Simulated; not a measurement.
# P8Pa6, PBE: a self-consistent calculation at fixed positions

Program: an electronic-structure code (development build), plane waves with its own PAW datasets. The cell matches entry 1539336 of the Crystallography Open Database, at 1.002 times its volume per atom.

## Input

Lengths are in Å, energies in eV and positions fractional. Keys for the starting density, mixing and convergence are left out.

```yaml
crystal:
  lattice:
    - [-4.123291, 4.123291, 4.123291]
    - [4.123291, -4.123291, 4.123291]
    - [4.123291, 4.123291, -4.123291]
  atoms:
    - { symbol: P, position: [0.166, 0.166, 0.166] }
    - { symbol: P, position: [0.834, 0.5, 0.0] }
    - { symbol: P, position: [0.5, 0.0, 0.334] }
    - { symbol: P, position: [0.0, 0.834, 0.5] }
    - { symbol: P, position: [0.334, 0.5, 0.0] }
    - { symbol: P, position: [0.666, 0.666, 0.666] }
    - { symbol: P, position: [0.0, 0.334, 0.5] }
    - { symbol: P, position: [0.5, 0.0, 0.834] }
    - { symbol: Pa, position: [0.25, 0.625, 0.375] }
    - { symbol: Pa, position: [0.375, 0.25, 0.625] }
    - { symbol: Pa, position: [0.75, 0.875, 0.125] }
    - { symbol: Pa, position: [0.125, 0.75, 0.875] }
    - { symbol: Pa, position: [0.625, 0.375, 0.25] }
    - { symbol: Pa, position: [0.875, 0.125, 0.75] }
kpoints:
  mp_grid: { grid: [3, 3, 3], shift: [0.0, 0.0, 0.0] }
magnetization:
  spin_polarized: false
scf:
  occupations: { method: fermi_dirac }
  lower_state_search: "off"
hamiltonian:
  pseudopotentials: { kind: paw }
  xc: pbe
basis:
  ecutwfc: 420
```

## Result

- Free energy: -87950.4007 eV per cell, -6282.1715 eV per atom (its zero depends on the PAW datasets)
- Energy extrapolated to zero smearing: -87950.0895 eV per cell
- Valence electrons: 118
- k-points at the start of the run: 4
- Spin: not polarised

Electrons near each atom are the smooth valence density's integral over a sphere (radii in Å: P 1.39, Pa 1.40). The spheres may overlap, only waves up to 11 Å⁻¹ are summed, and the values aren't ionic charges.

| Atom | Electrons |
|---|---|
| P 1 | 4.78 |
| P 2 | 4.78 |
| P 3 | 4.78 |
| P 4 | 4.78 |
| P 5 | 4.78 |
| P 6 | 4.78 |
| P 7 | 4.78 |
| P 8 | 4.78 |
| Pa 9 | 9.76 |
| Pa 10 | 9.76 |
| Pa 11 | 9.76 |
| Pa 12 | 9.76 |
| Pa 13 | 9.76 |
| Pa 14 | 9.76 |

Long-wave Fourier components of the smooth valence density, as the integral over the cell of the density times exp(-iG·r), in electrons:

| h k l | d, Å | Re | Im |
|---|---|---|---|
| 0 1 1 | 3.367 | 4.52 | 12.0 |
| 0 1 -2 | 3.367 | 4.52 | 12.0 |
| 0 2 -1 | 3.367 | -4.52 | 12.0 |
| 1 0 1 | 3.367 | 4.52 | 12.0 |
| 1 0 -2 | 3.367 | -4.52 | -12.0 |
| 1 1 0 | 3.367 | 4.52 | 12.0 |
| 1 1 -2 | 3.367 | -4.52 | -12.0 |
| 1 -2 0 | 3.367 | 4.52 | 12.0 |
| 1 -2 1 | 3.367 | -4.52 | -12.0 |
| 2 0 -1 | 3.367 | 4.52 | -12.0 |
| 2 -1 0 | 3.367 | -4.52 | 12.0 |
| 2 -1 -1 | 3.367 | -4.52 | 12.0 |
| 0 0 2 | 2.916 | -5.31 | 0.00 |
| 0 2 0 | 2.916 | -5.31 | 0.00 |

This state isn't known to be the ground state.
